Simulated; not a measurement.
# Dy2S4Rb2, PBE: a self-consistent calculation at fixed positions

Program: an electronic-structure code (development build), plane waves with its own PAW datasets. The cell is disordered. It was generated, and needn't be a real material.

## Input

Lengths are in Å, energies in eV and positions fractional. Keys for the starting density, mixing and convergence are left out.

```yaml
crystal:
  lattice:
    - [6.316186, -0.340425, -0.175353]
    - [0.095263, 4.985705, 0.791049]
    - [0.673337, -0.384552, 7.24837]
  atoms:
    - { symbol: Dy, position: [0.594103, 0.643607, 0.802254] }
    - { symbol: Dy, position: [0.452189, 0.17132, 0.528017] }
    - { symbol: S, position: [0.872071, 0.150795, 0.36035] }
    - { symbol: S, position: [0.698507, 0.894042, 0.151795] }
    - { symbol: S, position: [0.106636, 0.658083, 0.902326] }
    - { symbol: S, position: [0.686423, 0.393747, 0.149715] }
    - { symbol: Rb, position: [0.061433, 0.646782, 0.492518] }
    - { symbol: Rb, position: [0.257086, 0.136407, 0.083346] }
kpoints:
  mp_grid: { grid: [3, 4, 3], shift: [0.0, 0.5, 0.5] }
magnetization:
  spin_polarized: false
scf:
  occupations: { method: fermi_dirac }
  lower_state_search: "off"
hamiltonian:
  pseudopotentials: { kind: paw }
  xc: pbe
basis:
  ecutwfc: 420
```

## Result

- Free energy: -31348.0961 eV per cell, -3918.5120 eV per atom (its zero depends on the PAW datasets)
- Energy extrapolated to zero smearing: -31347.2567 eV per cell
- Valence electrons: 82
- k-points at the start of the run: 18
- Spin: not polarised

Electrons near each atom are the smooth valence density's integral over a sphere (radii in Å: Dy 1.40, S 1.32, Rb 1.40). The spheres may overlap, only waves up to 11 Å⁻¹ are summed, and the values aren't ionic charges.

| Atom | Electrons |
|---|---|
| Dy 1 | 17.85 |
| Dy 2 | 17.89 |
| S 3 | 5.36 |
| S 4 | 5.22 |
| S 5 | 5.19 |
| S 6 | 5.31 |
| Rb 7 | 7.54 |
| Rb 8 | 7.56 |

Long-wave Fourier components of the smooth valence density, as the integral over the cell of the density times exp(-iG·r), in electrons:

| h k l | d, Å | Re | Im |
|---|---|---|---|
| 0 0 1 | 7.230 | -5.65 | 6.61 |
| 1 0 0 | 6.307 | -20.9 | 4.39 |
| 0 1 0 | 5.016 | -1.92 | -1.01 |
| 1 0 1 | 4.932 | 3.77 | -8.52 |
| 1 0 -1 | 4.592 | 4.28 | 17.8 |
| 0 1 1 | 4.348 | -22.5 | 0.97 |
| 1 -1 0 | 4.017 | 6.45 | -14.3 |
| 0 1 -1 | 3.927 | 8.18 | 25.3 |
| 1 1 0 | 3.840 | -10.8 | 1.00 |
| 0 0 2 | 3.615 | 8.20 | 0.05 |
| 1 1 1 | 3.585 | 14.4 | -19.6 |
| 1 -1 -1 | 3.574 | 12.9 | 2.65 |
| 1 -1 1 | 3.452 | 11.6 | 20.1 |
| 1 0 2 | 3.239 | -2.93 | -11.5 |

This state isn't known to be the ground state. Spin polarisation was switched off, and a magnetic state may lie much lower.
